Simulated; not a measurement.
# Bi2Te2S, a composed functional: a self-consistent calculation at fixed positions

Program: an electronic-structure code (development build), plane waves with its own PAW datasets. The cell is strained, with displaced atoms. It was generated, and needn't be a real material.

## Input

Lengths are in Å, energies in eV and positions fractional. Keys for the starting density, mixing and convergence are left out.

```yaml
crystal:
  lattice:
    - [4.343096, -0.000441, -0.022435]
    - [-2.17193, 3.861571, 0.082061]
    - [-2.224067, 1.478374, 10.219347]
  atoms:
    - { symbol: Bi, position: [0.149389, 0.890907, 0.333558] }
    - { symbol: Bi, position: [0.893984, 0.099865, 0.67883] }
    - { symbol: Te, position: [0.799945, 0.342647, 0.172519] }
    - { symbol: Te, position: [0.3202, 0.724566, 0.845111] }
    - { symbol: S, position: [0.506341, 0.536215, 0.513503] }
kpoints:
  mp_grid: { grid: [5, 5, 2], shift: [0.5, 0.5, 0.5] }
magnetization:
  spin_polarized: false
scf:
  occupations: { method: fermi_dirac }
  lower_state_search: "off"
hamiltonian:
  pseudopotentials: { kind: paw }
  xc: { exchange: r2scan, correlation: pbesol }
basis:
  ecutwfc: 500
```

## Result

- Free energy: -39770.4216 eV per cell, -7954.0843 eV per atom (its zero depends on the PAW datasets)
- Energy extrapolated to zero smearing: -39770.4213 eV per cell
- Valence electrons: 68
- k-points at the start of the run: 25
- Spin: not polarised

Electrons near each atom are the smooth valence density's integral over a sphere (radii in Å: Bi 1.40, Te 1.40, S 1.32). The spheres may overlap, only waves up to 11 Å⁻¹ are summed, and the values aren't ionic charges.

| Atom | Electrons |
|---|---|
| Bi 1 | 12.62 |
| Bi 2 | 12.60 |
| Te 3 | 14.09 |
| Te 4 | 14.08 |
| S 5 | 5.24 |

Long-wave Fourier components of the smooth valence density, as its integral over the cell times exp(-iG·r), in electrons:

| h k l | d, Å | Re | Im |
|---|---|---|---|
| 0 0 1 | 10.179 | -3.01 | 0.14 |
| 0 0 2 | 5.089 | -20.4 | 1.59 |
| 0 1 0 | 3.811 | 3.77 | 2.95 |
| 0 1 1 | 3.775 | -14.6 | 4.65 |
| 1 -1 -1 | 3.769 | 9.84 | -2.69 |
| 1 0 0 | 3.761 | 8.25 | -1.18 |
| 1 0 -1 | 3.666 | -9.16 | 5.74 |
| 1 -1 0 | 3.651 | -14.0 | 3.61 |
| 1 -1 -2 | 3.428 | 4.03 | 1.59 |
| 1 0 1 | 3.404 | 2.02 | -4.62 |
| 0 1 -1 | 3.394 | -0.24 | -3.52 |
| 0 0 3 | 3.393 | -6.06 | 2.18 |
| 0 1 2 | 3.319 | -31.9 | 6.31 |
| 1 0 -2 | 3.204 | -35.7 | 5.05 |

This state isn't known to be the ground state.
